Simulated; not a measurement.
# Cm2O4, PBE +U: a self-consistent calculation at fixed positions

Program: an electronic-structure code (development build), plane waves with its own PAW datasets. The cell is a known structure type with other elements put in, at an estimated volume. It was generated, and needn't be a real material.

## Input

Lengths are in Å, energies in eV and positions fractional. Keys for the starting density, mixing and convergence are left out.

```yaml
crystal:
  lattice:
    - [2.64520955, 2.64520955, 0.0]
    - [-2.64520955, 2.64520955, 0.0]
    - [0.0, 0.0, 5.2904191]
  atoms:
    - { symbol: Cm, position: [0.0, 0.0, 0.0], spin: 6.0 }
    - { symbol: Cm, position: [0.5, 0.5, 0.5], spin: 6.0 }
    - { symbol: O, position: [0.5, 0.0, 0.25] }
    - { symbol: O, position: [0.0, 0.5, 0.75] }
    - { symbol: O, position: [0.5, 0.0, 0.75] }
    - { symbol: O, position: [0.0, 0.5, 0.25] }
kpoints:
  mp_grid: { grid: [5, 5, 4], shift: [0.5, 0.5, 0.5] }
magnetization:
  spin_polarized: true
scf:
  occupations: { method: gaussian, width: 0.0112 }
hamiltonian:
  pseudopotentials: { kind: paw }
  xc: pbe
  hubbard:
    projectors: all-electron-ortho-atomic
    sites: [{ species: Cm, l: f, u_eff: 5.7 }]
basis:
  ecutwfc: 420
```

## Result

- Free energy: -34661.6800 eV per cell, -5776.9467 eV per atom (its zero depends on the PAW datasets)
- Energy extrapolated to zero smearing: -34661.6797 eV per cell
- Valence electrons: 60
- k-points at the start of the run: 12
- Spin: collinear
- Total spin moment of the cell: about 12.0 μB

Electrons near each atom are the smooth valence density's integral over a sphere (radii in Å: Cm 1.40, O 0.95). The spheres may overlap, only waves up to 11 Å⁻¹ are summed, and the values aren't ionic charges. The spin moments are the program's own, from other spheres that don't overlap.

| Atom | Electrons | Spin moment, μB |
|---|---|---|
| Cm 1 | 15.63 | 6.09 |
| Cm 2 | 15.63 | 6.09 |
| O 3 | 5.72 | -0.32 |
| O 4 | 5.72 | -0.32 |
| O 5 | 5.72 | -0.32 |
| O 6 | 5.72 | -0.32 |

Long-wave Fourier components of the smooth valence density, as its integral over the cell times exp(-iG·r), in electrons:

| h k l | d, Å | Re | Im |
|---|---|---|---|
| 0 1 1 | 3.054 | 19.5 | 0.00 |
| 0 1 -1 | 3.054 | 19.5 | 0.00 |
| 1 0 1 | 3.054 | 19.5 | 0.00 |
| 1 0 -1 | 3.054 | 19.5 | 0.00 |
| 0 0 2 | 2.645 | 0.08 | 0.00 |
| 1 1 0 | 2.645 | 0.08 | 0.00 |
| 1 -1 0 | 2.645 | 0.08 | 0.00 |
| 0 2 0 | 1.870 | 20.5 | 0.00 |
| 1 1 2 | 1.870 | 20.5 | 0.00 |
| 1 1 -2 | 1.870 | 20.5 | 0.00 |
| 1 -1 2 | 1.870 | 20.5 | 0.00 |
| 1 -1 -2 | 1.870 | 20.5 | 0.00 |
| 2 0 0 | 1.870 | 20.5 | 0.00 |
| 0 1 3 | 1.595 | 6.44 | 0.00 |

This state isn't known to be the ground state. An open f shell has many self-consistent states, and a run often ends in a higher one.
